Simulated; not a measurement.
# Mg2Rb2Cu, a composed functional: a self-consistent calculation at fixed positions

Program: an electronic-structure code (development build), plane waves with its own PAW datasets. The cell is a known structure type with other elements put in, at an estimated volume. It was generated, and needn't be a real material.

## Input

Lengths are in Å, energies in eV and positions fractional. Keys for the starting density, mixing and convergence are left out.

```yaml
crystal:
  lattice:
    - [2.456592, 4.254941, 0.0]
    - [-2.456592, 4.254941, 0.0]
    - [0.0, 0.0, 7.97743]
  atoms:
    - { symbol: Mg, position: [0.3333, 0.3334, 0.6299] }
    - { symbol: Mg, position: [0.6667, 0.6666, 0.3701] }
    - { symbol: Rb, position: [0.3333, 0.3334, 0.2422] }
    - { symbol: Rb, position: [0.6667, 0.6666, 0.7578] }
    - { symbol: Cu, position: [0.0, 0.0, 0.0] }
kpoints:
  mp_grid: { grid: [3, 3, 1], shift: [0, 0, 0] }
magnetization:
  spin_polarized: false
scf:
  occupations: { method: cold, width: 0.0836 }
hamiltonian:
  pseudopotentials: { kind: paw }
  xc: { preset: r2scan0, exx: 0.121 }
basis:
  ecutwfc: 500
```

## Result

The hybrid ran on the mesh above. Its free energy and density were then corrected to a 4×4×3 mesh, by adding the change that an r2SCAN run showed between the two meshes.

- Free energy: -17032.9057 eV per cell, -3406.5811 eV per atom (its zero depends on the PAW datasets)
- Valence electrons: 57
- k-points at the start of the run: 4
- Spin: not polarised

Electrons near each atom are the smooth valence density's integral over a sphere (radii in Å: Mg 1.40, Rb 1.40, Cu 1.40). The spheres may overlap, only waves up to 11 Å⁻¹ are summed, and the values aren't ionic charges.

| Atom | Electrons |
|---|---|
| Mg 1 | 8.86 |
| Mg 2 | 8.86 |
| Rb 3 | 7.53 |
| Rb 4 | 7.53 |
| Cu 5 | 18.18 |

Long-wave Fourier components of the smooth valence density, as its integral over the cell times exp(-iG·r), in electrons:

| h k l | d, Å | Re | Im |
|---|---|---|---|
| 0 0 1 | 7.977 | 6.21 | 0.00 |
| 0 1 0 | 4.255 | 2.73 | 0.00 |
| 1 0 0 | 4.255 | 2.78 | 0.00 |
| 1 1 0 | 4.255 | 2.78 | 0.00 |
| 0 0 2 | 3.989 | 4.49 | 0.00 |
| 0 1 1 | 3.754 | 21.5 | 0.00 |
| 0 1 -1 | 3.754 | 20.4 | 0.00 |
| 1 0 1 | 3.754 | 21.7 | 0.00 |
| 1 0 -1 | 3.754 | 20.3 | 0.00 |
| 1 1 1 | 3.754 | 20.3 | 0.00 |
| 1 1 -1 | 3.754 | 21.7 | 0.00 |
| 0 1 2 | 2.910 | 6.20 | 0.00 |
| 0 1 -2 | 2.910 | 31.7 | 0.00 |
| 1 0 2 | 2.910 | 6.07 | 0.00 |

This state isn't known to be the ground state.
